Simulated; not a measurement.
# LaCuGa3, r2SCAN: a self-consistent calculation at fixed positions

Program: an electronic-structure code (development build), plane waves with its own PAW datasets. The cell matches entry 4344611 of the Crystallography Open Database, at 0.982 times its volume per atom.

## Input

Lengths are in Å, energies in eV and positions fractional. Keys for the starting density, mixing and convergence are left out.

```yaml
crystal:
  lattice:
    - [0.0, 4.258334, 0.0]
    - [4.258334, 0.0, 0.0]
    - [2.129167, 2.129167, -5.193165]
  atoms:
    - { symbol: La, position: [0.1336, 0.1336, 0.7328] }
    - { symbol: Cu, position: [0.5204, 0.5204, 0.9592] }
    - { symbol: Ga, position: [0.8827, 0.3827, 0.2346] }
    - { symbol: Ga, position: [0.3827, 0.8827, 0.2346] }
    - { symbol: Ga, position: [0.7515, 0.7515, 0.497] }
kpoints:
  mp_grid: { grid: [5, 5, 4], shift: [0.5, 0.5, 0.0] }
magnetization:
  spin_polarized: false
scf:
  occupations: { method: fermi_dirac, width: 0.1127 }
  lower_state_search: "off"
hamiltonian:
  pseudopotentials: { kind: paw }
  xc: r2scan
basis:
  ecutwfc: 500
```

## Result

- Free energy: -24269.5823 eV per cell, -4853.9165 eV per atom (its zero depends on the PAW datasets)
- Energy extrapolated to zero smearing: -24269.5434 eV per cell
- Valence electrons: 69
- k-points at the start of the run: 33
- Spin: not polarised

Electrons near each atom are the smooth valence density's integral over a sphere (radii in Å: La 1.40, Cu 1.40, Ga 1.40). The spheres may overlap, only waves up to 11 Å⁻¹ are summed, and the values aren't ionic charges.

| Atom | Electrons |
|---|---|
| La 1 | 8.15 |
| Cu 2 | 18.77 |
| Ga 3 | 12.19 |
| Ga 4 | 12.19 |
| Ga 5 | 12.41 |

Long-wave Fourier components of the smooth valence density, as its integral over the cell times exp(-iG·r), in electrons:

| h k l | d, Å | Re | Im |
|---|---|---|---|
| 0 0 1 | 5.193 | 6.78 | -10.8 |
| 0 1 0 | 3.940 | -12.1 | 8.12 |
| 0 1 1 | 3.940 | -12.1 | -8.12 |
| 1 0 0 | 3.940 | -12.1 | 8.12 |
| 1 0 1 | 3.940 | -12.1 | -8.12 |
| 1 1 1 | 3.011 | 9.37 | 0.00 |
| 1 -1 0 | 3.011 | 9.37 | 0.00 |
| 0 1 2 | 2.686 | -15.6 | 5.23 |
| 0 1 -1 | 2.686 | -15.6 | -5.23 |
| 1 0 2 | 2.686 | -15.6 | 5.23 |
| 1 0 -1 | 2.686 | -15.6 | -5.23 |
| 1 1 0 | 2.605 | 2.80 | -22.9 |
| 1 1 2 | 2.605 | 2.80 | 22.9 |
| 1 -1 1 | 2.605 | 2.79 | 22.9 |

This state isn't known to be the ground state.
